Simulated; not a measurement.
# TlBiSe2, r2SCAN: a self-consistent calculation at fixed positions

Program: an electronic-structure code (development build), plane waves with its own PAW datasets. The cell is a known structure type with other elements put in, at an estimated volume. It was generated, and needn't be a real material.

## Input

Lengths are in Å, energies in eV and positions fractional. Keys for the starting density, mixing and convergence are left out.

```yaml
crystal:
  lattice:
    - [2.14017, 3.706878, 0.0]
    - [-2.14017, 3.706878, 0.0]
    - [0.0, -2.471252, 7.603748]
  atoms:
    - { symbol: Tl, position: [0.5, 0.5, 0.5] }
    - { symbol: Bi, position: [0.0, 0.0, 0.0] }
    - { symbol: Se, position: [0.2624, 0.2624, 0.7872] }
    - { symbol: Se, position: [0.7376, 0.7376, 0.2128] }
kpoints:
  mp_grid: { grid: [5, 5, 3], shift: [0.0, 0.0, 0.0] }
magnetization:
  spin_polarized: false
scf:
  occupations: { method: fermi_dirac, width: 0.0133 }
  lower_state_search: "off"
hamiltonian:
  pseudopotentials: { kind: paw }
  xc: r2scan
basis:
  ecutwfc: 500
```

## Result

- Free energy: -34827.9269 eV per cell, -8706.9817 eV per atom (its zero depends on the PAW datasets)
- Energy extrapolated to zero smearing: -34827.9269 eV per cell
- Valence electrons: 60
- k-points at the start of the run: 24
- Spin: not polarised

Electrons near each atom are the smooth valence density's integral over a sphere (radii in Å: Tl 1.40, Bi 1.40, Se 1.40). The spheres may overlap, only waves up to 11 Å⁻¹ are summed, and the values aren't ionic charges.

| Atom | Electrons |
|---|---|
| Tl 1 | 11.15 |
| Bi 2 | 12.59 |
| Se 3 | 14.98 |
| Se 4 | 14.98 |

Long-wave Fourier components of the smooth valence density, as its integral over the cell times exp(-iG·r), in electrons:

| h k l | d, Å | Re | Im |
|---|---|---|---|
| 0 0 1 | 7.604 | 8.63 | 0.00 |
| 0 0 2 | 3.802 | -4.08 | 0.00 |
| 0 1 0 | 3.659 | -0.83 | 0.00 |
| 1 0 0 | 3.659 | -0.83 | 0.00 |
| 1 1 -1 | 3.659 | -0.83 | 0.00 |
| 0 1 -1 | 3.525 | -6.56 | 0.00 |
| 1 0 -1 | 3.525 | -6.56 | 0.00 |
| 1 1 0 | 3.525 | -6.56 | 0.00 |
| 0 1 1 | 3.108 | 36.6 | 0.00 |
| 1 0 1 | 3.108 | 36.6 | 0.00 |
| 1 1 -2 | 3.108 | 36.6 | 0.00 |
| 0 1 -2 | 2.877 | -7.18 | 0.00 |
| 1 0 -2 | 2.877 | -7.18 | 0.00 |
| 1 1 1 | 2.877 | -7.18 | 0.00 |

This state isn't known to be the ground state.
